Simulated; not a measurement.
# Si4O8, r2SCAN: a self-consistent calculation at fixed positions

Program: an electronic-structure code (development build), plane waves with its own PAW datasets. The cell matches entry 8104536 of the Crystallography Open Database, at 0.967 times its volume per atom.

## Input

Lengths are in Å, energies in eV and positions fractional. Keys for the starting density, mixing and convergence are left out.

```yaml
crystal:
  lattice:
    - [4.3297183, 2.48429703, 0.0]
    - [4.3297183, -2.48429703, 0.0]
    - [0.0, 0.0, -8.12242495]
  atoms:
    - { symbol: Si, position: [0.7151, 0.6211, 0.8121] }
    - { symbol: Si, position: [0.2849, 0.3789, 0.3121] }
    - { symbol: Si, position: [0.6211, 0.7151, 0.1879] }
    - { symbol: Si, position: [0.3789, 0.2849, 0.6879] }
    - { symbol: O, position: [0.3315, 0.3315, 0.5] }
    - { symbol: O, position: [0.6685, 0.6685, 0.0] }
    - { symbol: O, position: [0.5714, 0.4286, 0.75] }
    - { symbol: O, position: [0.4286, 0.5714, 0.25] }
    - { symbol: O, position: [0.5711, 0.9359, 0.7208] }
    - { symbol: O, position: [0.4289, 0.0641, 0.2208] }
    - { symbol: O, position: [0.9359, 0.5711, 0.2792] }
    - { symbol: O, position: [0.0641, 0.4289, 0.7792] }
kpoints:
  mp_grid: { grid: [4, 4, 3], shift: [0.0, 0.0, 0.0] }
magnetization:
  spin_polarized: false
scf:
  occupations: { method: fermi_dirac }
  lower_state_search: "off"
hamiltonian:
  pseudopotentials: { kind: paw }
  xc: r2scan
total_charge: 2
basis:
  ecutwfc: 500
```

## Result

- Free energy: -7119.2966 eV per cell, -593.2747 eV per atom (its zero depends on the PAW datasets)
- Energy extrapolated to zero smearing: -7119.1770 eV per cell
- Valence electrons: 62
- k-points at the start of the run: 14
- Spin: not polarised

Electrons near each atom are the smooth valence density's integral over a sphere (radii in Å: Si 1.40, O 0.95). The spheres may overlap, only waves up to 11 Å⁻¹ are summed, and the values aren't ionic charges.

| Atom | Electrons |
|---|---|
| Si 1 | 8.67 |
| Si 2 | 8.67 |
| Si 3 | 8.67 |
| Si 4 | 8.67 |
| O 5 | 6.03 |
| O 6 | 6.03 |
| O 7 | 6.02 |
| O 8 | 6.02 |
| O 9 | 6.04 |
| O 10 | 6.04 |
| O 11 | 6.04 |
| O 12 | 6.04 |

Long-wave Fourier components of the smooth valence density, as its integral over the cell times exp(-iG·r), in electrons:

| h k l | d, Å | Re | Im |
|---|---|---|---|
| 1 1 0 | 4.330 | -19.7 | 0.00 |
| 0 1 0 | 4.310 | -17.8 | 0.00 |
| 1 0 0 | 4.310 | -17.8 | 0.00 |
| 0 0 2 | 4.061 | -23.9 | 0.00 |
| 1 1 1 | 3.821 | 0.00 | -10.8 |
| 1 1 -1 | 3.821 | 0.00 | -10.8 |
| 0 1 1 | 3.807 | 5.58 | 9.15 |
| 0 1 -1 | 3.807 | -5.58 | 9.15 |
| 1 0 1 | 3.807 | -5.58 | 9.15 |
| 1 0 -1 | 3.807 | 5.58 | 9.15 |
| 1 1 2 | 2.962 | 4.37 | 0.00 |
| 1 1 -2 | 2.962 | 4.37 | 0.00 |
| 0 1 2 | 2.956 | 4.64 | -6.46 |
| 0 1 -2 | 2.956 | 4.64 | 6.46 |

This state isn't known to be the ground state.
